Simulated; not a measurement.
# C2H8N4O2, r2SCAN: a self-consistent calculation at fixed positions

Program: an electronic-structure code (development build), plane waves with its own PAW datasets. The cell matches entry 9017318 of the Crystallography Open Database, at 1.038 times its volume per atom.

## Input

Lengths are in Å, energies in eV and positions fractional. Keys for the starting density, mixing and convergence are left out.

```yaml
crystal:
  lattice:
    - [5.63533026, 0.0, 0.0]
    - [0.0, 5.63533026, 0.0]
    - [0.0, 0.0, 4.74319622]
  atoms:
    - { symbol: C, position: [0.0, 0.5, 0.326] }
    - { symbol: C, position: [0.5, 0.0, 0.674] }
    - { symbol: H, position: [0.2575, 0.7575, 0.2827] }
    - { symbol: H, position: [0.7575, 0.7425, 0.7173] }
    - { symbol: H, position: [0.7425, 0.2425, 0.2827] }
    - { symbol: H, position: [0.2425, 0.2575, 0.7173] }
    - { symbol: H, position: [0.1441, 0.6441, 0.962] }
    - { symbol: H, position: [0.6441, 0.8559, 0.038] }
    - { symbol: H, position: [0.8559, 0.3559, 0.962] }
    - { symbol: H, position: [0.3559, 0.1441, 0.038] }
    - { symbol: "N", position: [0.1459, 0.6459, 0.1766] }
    - { symbol: "N", position: [0.6459, 0.8541, 0.8234] }
    - { symbol: "N", position: [0.8541, 0.3541, 0.1766] }
    - { symbol: "N", position: [0.3541, 0.1459, 0.8234] }
    - { symbol: O, position: [0.0, 0.5, 0.5953] }
    - { symbol: O, position: [0.5, 0.0, 0.4047] }
kpoints:
  mp_grid: { grid: [3, 3, 4], shift: [0.0, 0.0, 0.5] }
magnetization:
  spin_polarized: false
scf:
  occupations: { method: fermi_dirac }
hamiltonian:
  pseudopotentials: { kind: paw }
  xc: r2scan
basis:
  ecutwfc: 500
```

## Result

- Free energy: -3310.7877 eV per cell, -206.9242 eV per atom (its zero depends on the PAW datasets)
- Energy extrapolated to zero smearing: -3310.7877 eV per cell
- Valence electrons: 48
- k-points at the start of the run: 6
- Spin: not polarised

Electrons near each atom are the smooth valence density's integral over a sphere (radii in Å: C 1.06, H 0.66, N 1.02, O 0.95). The spheres may overlap, only waves up to 11 Å⁻¹ are summed, and the values aren't ionic charges.

| Atom | Electrons |
|---|---|
| C 1 | 5.43 |
| C 2 | 5.43 |
| H 3 | 0.93 |
| H 4 | 0.93 |
| H 5 | 0.93 |
| H 6 | 0.93 |
| H 7 | 0.94 |
| H 8 | 0.94 |
| H 9 | 0.94 |
| H 10 | 0.94 |
| N 11 | 5.61 |
| N 12 | 5.61 |
| N 13 | 5.61 |
| N 14 | 5.61 |
| O 15 | 5.96 |
| O 16 | 5.96 |

Long-wave Fourier components of the smooth valence density, as its integral over the cell times exp(-iG·r), in electrons:

| h k l | d, Å | Re | Im |
|---|---|---|---|
| 0 0 1 | 4.743 | -1.60 | 0.00 |
| 1 1 0 | 3.985 | -22.5 | 0.00 |
| 1 -1 0 | 3.985 | -22.5 | 0.00 |
| 0 1 1 | 3.629 | 0.00 | 6.82 |
| 0 1 -1 | 3.629 | 0.00 | -6.82 |
| 1 0 1 | 3.629 | 0.00 | -6.82 |
| 1 0 -1 | 3.629 | 0.00 | 6.82 |
| 1 1 1 | 3.051 | 6.38 | -9.79 |
| 1 1 -1 | 3.051 | 6.38 | 9.79 |
| 1 -1 1 | 3.051 | 6.38 | 9.79 |
| 1 -1 -1 | 3.051 | 6.38 | -9.79 |
| 0 2 0 | 2.818 | 6.54 | 0.00 |
| 2 0 0 | 2.818 | 6.54 | 0.00 |
| 1 2 0 | 2.520 | -10.4 | 0.00 |

This state isn't known to be the ground state.
